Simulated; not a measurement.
# NiMn3, r2SCAN with spin-orbit coupling: a self-consistent calculation at fixed positions

Program: an electronic-structure code (development build), plane waves with its own PAW datasets. The cell is a known structure type with other elements put in, then strained and with its atoms displaced. It was generated, and needn't be a real material.

## Input

Lengths are in Å, energies in eV and positions fractional. Keys for the starting density, mixing and convergence are left out.

```yaml
crystal:
  lattice:
    - [3.608726, -0.116228, -0.023281]
    - [-0.116228, 3.785831, -0.021279]
    - [-0.023281, -0.021279, 3.803856]
  atoms:
    - { symbol: Ni, position: [0.934348, 0.035071, 0.949893], spin: 2, spin_axis: [-0.00612, -0.00559, 0.99997] }
    - { symbol: Mn, position: [0.03621, 0.640027, 0.512301], spin: -4.5, spin_axis: [-0.00612, -0.00559, 0.99997] }
    - { symbol: Mn, position: [0.549245, 0.108298, 0.457721], spin: 4.5, spin_axis: [-0.00612, -0.00559, 0.99997] }
    - { symbol: Mn, position: [0.510012, 0.512099, 0.068911], spin: -4.5, spin_axis: [-0.00612, -0.00559, 0.99997] }
kpoints:
  mp_grid: { grid: [5, 5, 5], shift: [0.0, 0.5, 0.5] }
magnetization:
  noncollinear: true
  spin_orbit: true
scf:
  occupations: { method: fermi_dirac, width: 0.0151 }
hamiltonian:
  pseudopotentials: { kind: paw_fr }
  xc: r2scan
basis:
  ecutwfc: 500
```

## Result

- Free energy: -17551.3216 eV per cell, -4387.8304 eV per atom (its zero depends on the PAW datasets)
- Energy extrapolated to zero smearing: -17551.3206 eV per cell
- Valence electrons: 63
- k-points at the start of the run: 125
- Spin: spinor wavefunctions
- Total spin moment of the cell: about (0.0, 0.0, -3.0) μB

Electrons near each atom are the smooth valence density's integral over a sphere (radii in Å: Ni 1.38, Mn 1.40). The spheres may overlap, only waves up to 11 Å⁻¹ are summed, and the values aren't ionic charges. The spin moments are the program's own, under a smooth weight round each atom that overlaps its neighbours', so an atom can show some of a neighbour's spin and they needn't add up to the total.

| Atom | Electrons | Spin moment (x, y, z), μB |
|---|---|---|
| Ni 1 | 17.98 | 0.00, 0.00, -0.12 |
| Mn 2 | 14.61 | 0.02, 0.02, -3.10 |
| Mn 3 | 14.78 | -0.02, -0.02, 3.17 |
| Mn 4 | 14.75 | 0.02, 0.02, -2.92 |

Long-wave Fourier components of the smooth valence density, as its integral over the cell times exp(-iG·r), in electrons:

| h k l | d, Å | Re | Im |
|---|---|---|---|
| 0 0 1 | 3.803 | 1.93 | -2.48 |
| 0 1 0 | 3.780 | 4.55 | -0.70 |
| 1 0 0 | 3.603 | 2.34 | 7.58 |
| 0 1 -1 | 2.697 | 3.13 | -9.13 |
| 1 -1 0 | 2.694 | 3.40 | -1.66 |
| 0 1 1 | 2.665 | 1.14 | 1.92 |
| 1 0 -1 | 2.633 | 2.38 | -5.96 |
| 1 0 1 | 2.599 | 1.55 | 15.3 |
| 1 1 0 | 2.530 | 12.2 | 17.1 |
| 1 -1 -1 | 2.200 | 32.3 | 13.4 |
| 1 -1 1 | 2.197 | 27.4 | 15.1 |
| 1 1 -1 | 2.123 | 24.9 | -13.3 |
| 1 1 1 | 2.090 | 24.8 | -11.4 |
| 0 0 2 | 1.902 | 25.8 | 2.98 |

A later search on this cell and these settings reached a state 21 meV per atom lower, so the state above isn't the ground state.
